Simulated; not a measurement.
# Sr2MoMgO6, PBE: a self-consistent calculation at fixed positions

Program: an electronic-structure code (development build), plane waves with its own PAW datasets. The cell matches entry 4001302 of the Crystallography Open Database, at 0.997 times its volume per atom.

## Input

Lengths are in Å, energies in eV and positions fractional. Keys for the starting density, mixing and convergence are left out.

```yaml
crystal:
  lattice:
    - [0.00037, 5.561162, 0.0]
    - [5.561702, 0.0, 0.0]
    - [2.779122, 2.779942, -3.956053]
  atoms:
    - { symbol: Sr, position: [0.2477, 0.7505, 0.5028] }
    - { symbol: Sr, position: [0.7523, 0.2495, 0.4972] }
    - { symbol: Mo, position: [0.0, 0.0, 0.0] }
    - { symbol: Mg, position: [0.5, 0.5, 0.0] }
    - { symbol: O, position: [0.25133, 0.23293, 0.51034] }
    - { symbol: O, position: [0.74867, 0.76707, 0.48966] }
    - { symbol: O, position: [0.20984, 0.26875, 0.009] }
    - { symbol: O, position: [0.79016, 0.73125, 0.991] }
    - { symbol: O, position: [0.27428, 0.78411, 0.98446] }
    - { symbol: O, position: [0.72572, 0.21589, 0.01554] }
kpoints:
  mp_grid: { grid: [4, 4, 5], shift: [0.0, 0.0, 0.0] }
magnetization:
  spin_polarized: false
scf:
  occupations: { method: fermi_dirac }
  lower_state_search: "off"
hamiltonian:
  pseudopotentials: { kind: paw }
  xc: pbe
basis:
  ecutwfc: 420
```

## Result

- Free energy: -17384.2031 eV per cell, -1738.4203 eV per atom (its zero depends on the PAW datasets)
- Energy extrapolated to zero smearing: -17384.2031 eV per cell
- Valence electrons: 80
- k-points at the start of the run: 42
- Spin: not polarised

Electrons near each atom are the smooth valence density's integral over a sphere (radii in Å: Sr 1.40, Mo 1.40, Mg 1.40, O 0.95). The spheres may overlap, only waves up to 11 Å⁻¹ are summed, and the values aren't ionic charges.

| Atom | Electrons |
|---|---|
| Sr 1 | 8.05 |
| Sr 2 | 8.05 |
| Mo 3 | 13.65 |
| Mg 4 | 10.05 |
| O 5 | 5.73 |
| O 6 | 5.73 |
| O 7 | 5.74 |
| O 8 | 5.74 |
| O 9 | 5.74 |
| O 10 | 5.74 |

Long-wave Fourier components of the smooth valence density, as the integral over the cell of the density times exp(-iG·r), in electrons:

| h k l | d, Å | Re | Im |
|---|---|---|---|
| 0 1 0 | 4.551 | 4.17 | 0.00 |
| 1 0 0 | 4.550 | 3.09 | 0.00 |
| 1 0 1 | 4.549 | 4.28 | 0.00 |
| 0 1 1 | 4.549 | 0.56 | 0.00 |
| 0 0 1 | 3.956 | 15.4 | 0.00 |
| 1 1 1 | 3.933 | 15.1 | 0.00 |
| 1 -1 0 | 3.932 | 14.7 | 0.00 |
| 1 1 0 | 2.790 | 13.2 | 0.00 |
| 1 -1 1 | 2.789 | 13.5 | 0.00 |
| 1 -1 -1 | 2.789 | 12.9 | 0.00 |
| 1 1 2 | 2.788 | 13.5 | 0.00 |
| 0 2 1 | 2.781 | 14.4 | 0.00 |
| 2 0 1 | 2.781 | 14.6 | 0.00 |
| 0 1 -1 | 2.384 | -0.05 | 0.00 |

This state isn't known to be the ground state.
